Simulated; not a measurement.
# Ru2Lu2, PBE +U: a self-consistent calculation at fixed positions

Program: an electronic-structure code (development build), plane waves with its own PAW datasets. The cell matches entry 1523886 of the Crystallography Open Database, at 0.977 times its volume per atom.

## Input

Lengths are in Å, energies in eV and positions fractional. Keys for the starting density, mixing and convergence are left out.

```yaml
crystal:
  lattice:
    - [3.303276, 0.0, 0.0]
    - [0.0, 6.606552, 0.0]
    - [0.0, 0.0, 3.303276]
  atoms:
    - { symbol: Ru, position: [0.5, 0.25, 0.5] }
    - { symbol: Ru, position: [0.5, 0.75, 0.5] }
    - { symbol: Lu, position: [0.0, 0.0, 0.0] }
    - { symbol: Lu, position: [0.0, 0.5, 0.0] }
kpoints:
  mp_grid: { grid: [5, 3, 5], shift: [0.0, 0.5, 0.0] }
magnetization:
  spin_polarized: true
  magnetic_field: -3.7
scf:
  occupations: { method: fermi_dirac }
hamiltonian:
  pseudopotentials: { kind: paw }
  xc: pbe
  hubbard:
    projectors: all-electron-ortho-atomic
    sites: [{ species: Ru, l: d, u_eff: 0.68 }]
basis:
  ecutwfc: 420
```

## Result

- Free energy: -41222.3730 eV per cell, -10305.5932 eV per atom (its zero depends on the PAW datasets)
- Energy extrapolated to zero smearing: -41222.2960 eV per cell
- Valence electrons: 82
- k-points at the start of the run: 12
- Spin: collinear, with every site's spin moment under 0.01 μB

Electrons near each atom are the smooth valence density's integral over a sphere (radii in Å: Ru 1.40, Lu 1.40). The spheres may overlap, only waves up to 11 Å⁻¹ are summed, and the values aren't ionic charges.

| Atom | Electrons |
|---|---|
| Ru 1 | 15.18 |
| Ru 2 | 15.18 |
| Lu 3 | 23.19 |
| Lu 4 | 23.19 |

Long-wave Fourier components of the smooth valence density, as its integral over the cell times exp(-iG·r), in electrons:

| h k l | d, Å | Re | Im |
|---|---|---|---|
| 0 0 1 | 3.303 | 15.3 | 0.00 |
| 0 2 0 | 3.303 | 15.3 | 0.00 |
| 1 0 0 | 3.303 | 15.3 | 0.00 |
| 0 2 1 | 2.336 | 43.5 | 0.00 |
| 0 2 -1 | 2.336 | 43.5 | 0.00 |
| 1 0 1 | 2.336 | 43.5 | 0.00 |
| 1 0 -1 | 2.336 | 43.5 | 0.00 |
| 1 2 0 | 2.336 | 43.5 | 0.00 |
| 1 -2 0 | 2.336 | 43.5 | 0.00 |
| 1 2 1 | 1.907 | 13.3 | 0.00 |
| 1 2 -1 | 1.907 | 13.3 | 0.00 |
| 1 -2 1 | 1.907 | 13.3 | 0.00 |
| 1 -2 -1 | 1.907 | 13.3 | 0.00 |
| 0 0 2 | 1.652 | 27.6 | 0.00 |

This state isn't known to be the ground state.
